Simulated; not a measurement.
# Ga6Rh6Er6, PBE: a self-consistent calculation at fixed positions

Program: an electronic-structure code (development build), plane waves with its own PAW datasets. The cell is a slab in vacuum. It was generated, and needn't be a real material.

## Input

Lengths are in Å, energies in eV and positions fractional. Keys for the starting density, mixing and convergence are left out.

```yaml
crystal:
  lattice:
    - [8.465877, 0.0, 0.0]
    - [3.85996, 6.495194, 0.0]
    - [0.0, 0.0, 14.553103]
  atoms:
    - { symbol: Ga, position: [0.14587, 0.209739, 0.151557] }
    - { symbol: Ga, position: [0.358644, 0.087794, 0.333898] }
    - { symbol: Ga, position: [0.33875, 0.716359, 0.066994] }
    - { symbol: Ga, position: [0.572729, 0.602654, 0.299421] }
    - { symbol: Ga, position: [0.929672, 0.874495, 0.19178] }
    - { symbol: Ga, position: [0.1584, 0.808742, 0.402778] }
    - { symbol: Rh, position: [0.87621, 0.574649, 0.20386] }
    - { symbol: Rh, position: [0.070209, 0.485635, 0.419076] }
    - { symbol: Rh, position: [0.371767, 0.308839, 0.050254] }
    - { symbol: Rh, position: [0.630323, 0.190015, 0.271716] }
    - { symbol: Er, position: [0.02905, 0.572371, 0.027066] }
    - { symbol: Er, position: [0.253243, 0.472941, 0.245764] }
    - { symbol: Er, position: [0.703557, 0.371424, 0.094496] }
    - { symbol: Er, position: [0.966176, 0.220508, 0.315228] }
    - { symbol: Er, position: [0.531432, 0.956271, 0.160727] }
    - { symbol: Er, position: [0.781315, 0.829175, 0.362044] }
    - { symbol: Rh, position: [0.009006, 0.963707, 0.01108] }
    - { symbol: Rh, position: [0.247564, 0.880817, 0.254548] }
kpoints:
  mp_grid: { grid: [3, 3, 1], shift: [0.0, 0.0, 0.0] }
magnetization:
  spin_polarized: false
scf:
  occupations: { method: fermi_dirac }
  lower_state_search: "off"
hamiltonian:
  pseudopotentials: { kind: paw }
  xc: pbe
basis:
  ecutwfc: 420
```

## Result

- Free energy: -133633.4871 eV per cell, -7424.0826 eV per atom (its zero depends on the PAW datasets)
- Energy extrapolated to zero smearing: -133631.7213 eV per cell
- Valence electrons: 312
- k-points at the start of the run: 5
- Spin: not polarised

Electrons near each atom are the smooth valence density's integral over a sphere (radii in Å: Ga 1.40, Rh 1.40, Er 1.40). The spheres may overlap, only waves up to 11 Å⁻¹ are summed, and the values aren't ionic charges.

| Atom | Electrons |
|---|---|
| Ga 1 | 12.11 |
| Ga 2 | 12.04 |
| Ga 3 | 11.86 |
| Ga 4 | 11.89 |
| Ga 5 | 12.06 |
| Ga 6 | 11.86 |
| Rh 7 | 16.35 |
| Rh 8 | 16.06 |
| Rh 9 | 16.17 |
| Rh 10 | 16.24 |
| Er 11 | 20.11 |
| Er 12 | 20.09 |
| Er 13 | 19.93 |
| Er 14 | 20.15 |
| Er 15 | 20.12 |
| Er 16 | 20.18 |
| Rh 17 | 16.01 |
| Rh 18 | 16.45 |

Long-wave Fourier components of the smooth valence density, as the integral over the cell of the density times exp(-iG·r), in electrons:

| h k l | d, Å | Re | Im |
|---|---|---|---|
| 0 0 1 | 14.553 | 51.3 | -213 |
| 1 0 0 | 7.278 | 37.0 | -17.7 |
| 0 0 2 | 7.277 | -43.6 | -11.4 |
| 1 1 0 | 6.906 | -18.2 | 21.4 |
| 1 0 1 | 6.509 | -8.68 | -15.3 |
| 1 0 -1 | 6.509 | -0.35 | 3.44 |
| 0 1 0 | 6.495 | -7.65 | 5.59 |
| 1 1 1 | 6.239 | 15.7 | 26.8 |
| 1 1 -1 | 6.239 | 10.5 | -8.17 |
| 0 1 1 | 5.931 | -12.3 | -13.5 |
| 0 1 -1 | 5.931 | -10.6 | -6.91 |
| 1 0 2 | 5.146 | 24.9 | 11.5 |
| 1 0 -2 | 5.146 | 23.7 | -35.8 |
| 1 1 2 | 5.009 | 7.14 | 17.3 |

This state isn't known to be the ground state. Spin polarisation was switched off, and a magnetic state may lie much lower.
